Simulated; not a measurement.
# O12Ni4B4, PBE +U: a self-consistent calculation at fixed positions

Program: an electronic-structure code (development build), plane waves with its own PAW datasets. The cell is a known structure type with other elements put in, at an estimated volume. It was generated, and needn't be a real material.

## Input

Lengths are in Å, energies in eV and positions fractional. Keys for the starting density, mixing and convergence are left out.

```yaml
crystal:
  lattice:
    - [0.0, 5.17664558, 4.69262838]
    - [-2.24155672, 3.88248667, 0.0]
    - [4.48311345, 2.58832775, -4.69262838]
  atoms:
    - { symbol: O, position: [0.34985, 0.5, 0.59985] }
    - { symbol: O, position: [0.84985, 0.5, 0.09985] }
    - { symbol: O, position: [0.15015, 0.1997, 0.40015] }
    - { symbol: O, position: [0.65015, 0.1997, 0.90015] }
    - { symbol: O, position: [0.0, 0.8003, 0.25] }
    - { symbol: O, position: [0.5, 0.8003, 0.75] }
    - { symbol: O, position: [0.15015, 0.5, 0.90015] }
    - { symbol: O, position: [0.65015, 0.5, 0.40015] }
    - { symbol: O, position: [0.34985, 0.8003, 0.09985] }
    - { symbol: O, position: [0.84985, 0.8003, 0.59985] }
    - { symbol: O, position: [0.0, 0.1997, 0.75] }
    - { symbol: O, position: [0.5, 0.1997, 0.25] }
    - { symbol: Ni, position: [0.0, 0.0, 0.0] }
    - { symbol: Ni, position: [0.5, 0.0, 0.5] }
    - { symbol: Ni, position: [0.0, 0.0, 0.5] }
    - { symbol: Ni, position: [0.5, 0.0, 0.0] }
    - { symbol: B, position: [0.0, 0.5, 0.25] }
    - { symbol: B, position: [0.5, 0.5, 0.75] }
    - { symbol: B, position: [0.0, 0.5, 0.75] }
    - { symbol: B, position: [0.5, 0.5, 0.25] }
kpoints:
  mp_grid: { grid: [4, 5, 3], shift: [0.5, 0.5, 0.5] }
magnetization:
  spin_polarized: true
scf:
  occupations: { method: fermi_dirac, width: 0.1216 }
hamiltonian:
  pseudopotentials: { kind: paw }
  xc: pbe
  hubbard:
    projectors: all-electron-ortho-atomic
    sites: [{ species: Ni, l: d, u_eff: 3.17 }]
basis:
  ecutwfc: 420
```

## Result

- Free energy: -30786.6075 eV per cell, -1539.3304 eV per atom (its zero depends on the PAW datasets)
- Energy extrapolated to zero smearing: -30786.4823 eV per cell
- Valence electrons: 156
- k-points at the start of the run: 30
- Spin: collinear
- Total spin moment of the cell: about 4.1 μB

Electrons near each atom are the smooth valence density's integral over a sphere (radii in Å: O 0.95, Ni 1.38, B 1.15). The spheres may overlap, only waves up to 11 Å⁻¹ are summed, and the values aren't ionic charges. The spin moments are the program's own, from other spheres that don't overlap.

| Atom | Electrons | Spin moment, μB |
|---|---|---|
| O 1 | 5.89 | -0.03 |
| O 2 | 5.89 | -0.03 |
| O 3 | 5.89 | -0.03 |
| O 4 | 5.89 | -0.03 |
| O 5 | 5.89 | -0.03 |
| O 6 | 5.89 | -0.03 |
| O 7 | 5.89 | -0.03 |
| O 8 | 5.89 | -0.03 |
| O 9 | 5.89 | -0.03 |
| O 10 | 5.89 | -0.03 |
| O 11 | 5.89 | -0.03 |
| O 12 | 5.89 | -0.03 |
| Ni 13 | 18.18 | 1.14 |
| Ni 14 | 18.18 | 1.14 |
| Ni 15 | 18.18 | 1.14 |
| Ni 16 | 18.18 | 1.14 |
| B 17 | 5.80 | 0.01 |
| B 18 | 5.80 | 0.01 |
| B 19 | 5.80 | 0.01 |
| B 20 | 5.80 | 0.01 |

Long-wave Fourier components of the smooth valence density, as its integral over the cell times exp(-iG·r), in electrons:

| h k l | d, Å | Re | Im |
|---|---|---|---|
| 0 0 2 | 3.400 | 43.5 | 0.00 |
| 2 1 0 | 3.400 | 43.5 | 0.00 |
| 0 1 0 | 3.400 | 43.5 | 0.00 |
| 2 1 -2 | 2.608 | 59.7 | 0.00 |
| 0 1 2 | 2.608 | 59.7 | 0.00 |
| 2 0 0 | 2.608 | 59.7 | 0.00 |
| 2 0 -2 | 2.346 | -0.32 | 0.00 |
| 2 1 2 | 2.242 | 28.1 | 0.00 |
| 0 1 -2 | 2.242 | 28.1 | 0.00 |
| 2 2 0 | 2.242 | 28.1 | 0.00 |
| 1 1 -3 | 2.023 | 30.8 | 0.00 |
| 1 1 3 | 2.023 | -30.8 | 0.00 |
| 3 1 1 | 2.023 | 30.8 | 0.00 |
| 1 -1 1 | 2.023 | -30.8 | 0.00 |

This state isn't known to be the ground state.
